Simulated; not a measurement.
# V4Ni8, r2SCAN: a self-consistent calculation at fixed positions

Program: an electronic-structure code (development build), plane waves with its own PAW datasets. The cell is strained, with displaced atoms. It was generated, and needn't be a real material.

## Input

Lengths are in Å, energies in eV and positions fractional. Keys for the starting density, mixing and convergence are left out.

```yaml
crystal:
  lattice:
    - [1.437454, -3.748421, 5.324369]
    - [1.280654, -3.818535, -1.787421]
    - [5.156516, -0.04116, 0.113061]
  atoms:
    - { symbol: V, position: [0.992196, 0.002834, 0.000208] }
    - { symbol: V, position: [0.999022, 0.992627, 0.495855] }
    - { symbol: V, position: [0.508335, 0.507177, 0.482832] }
    - { symbol: V, position: [0.510129, 0.494398, 0.996642] }
    - { symbol: Ni, position: [0.334144, 0.996468, 0.169286] }
    - { symbol: Ni, position: [0.341504, 0.984528, 0.666574] }
    - { symbol: Ni, position: [0.839597, 0.506315, 0.652624] }
    - { symbol: Ni, position: [0.829681, 0.506615, 0.168241] }
    - { symbol: Ni, position: [0.175987, 0.480151, 0.846408] }
    - { symbol: Ni, position: [0.169779, 0.504908, 0.339541] }
    - { symbol: Ni, position: [0.661108, 0.993228, 0.332743] }
    - { symbol: Ni, position: [0.668078, 0.995746, 0.842103] }
kpoints:
  mp_grid: { grid: [3, 4, 4], shift: [0.5, 0.0, 0.0] }
magnetization:
  spin_polarized: false
scf:
  occupations: { method: fermi_dirac, width: 0.0195 }
  lower_state_search: "off"
hamiltonian:
  pseudopotentials: { kind: paw }
  xc: r2scan
basis:
  ecutwfc: 500
```

## Result

- Free energy: -58432.7873 eV per cell, -4869.3989 eV per atom (its zero depends on the PAW datasets)
- Energy extrapolated to zero smearing: -58432.7827 eV per cell
- Valence electrons: 196
- k-points at the start of the run: 26
- Spin: not polarised

Electrons near each atom are the smooth valence density's integral over a sphere (radii in Å: V 1.40, Ni 1.38). The spheres may overlap, only waves up to 11 Å⁻¹ are summed, and the values aren't ionic charges.

| Atom | Electrons |
|---|---|
| V 1 | 12.48 |
| V 2 | 12.48 |
| V 3 | 12.55 |
| V 4 | 12.54 |
| Ni 5 | 18.05 |
| Ni 6 | 17.99 |
| Ni 7 | 18.05 |
| Ni 8 | 18.09 |
| Ni 9 | 17.97 |
| Ni 10 | 18.00 |
| Ni 11 | 18.13 |
| Ni 12 | 18.06 |

Long-wave Fourier components of the smooth valence density, as the integral over the cell of the density times exp(-iG·r), in electrons:

| h k l | d, Å | Re | Im |
|---|---|---|---|
| 1 0 0 | 6.384 | -2.09 | 1.46 |
| 0 0 1 | 4.854 | -0.12 | -3.08 |
| 1 0 1 | 4.262 | -0.12 | 0.48 |
| 0 1 0 | 4.158 | 0.05 | 3.11 |
| 1 1 0 | 3.790 | -23.2 | -1.01 |
| 1 1 1 | 3.638 | -0.08 | 1.27 |
| 0 1 1 | 3.635 | 2.55 | -2.21 |
| 1 0 -1 | 3.560 | -1.52 | -0.61 |
| 1 -1 0 | 3.242 | -20.0 | 1.56 |
| 2 0 0 | 3.192 | -20.9 | 0.71 |
| 2 0 1 | 2.927 | -4.48 | -1.29 |
| 2 1 1 | 2.834 | -1.95 | -1.32 |
| 1 -1 -1 | 2.830 | 4.89 | 2.05 |
| 0 1 -1 | 2.830 | 0.00 | -3.93 |

This state isn't known to be the ground state. Spin polarisation was switched off, and a magnetic state may lie much lower.
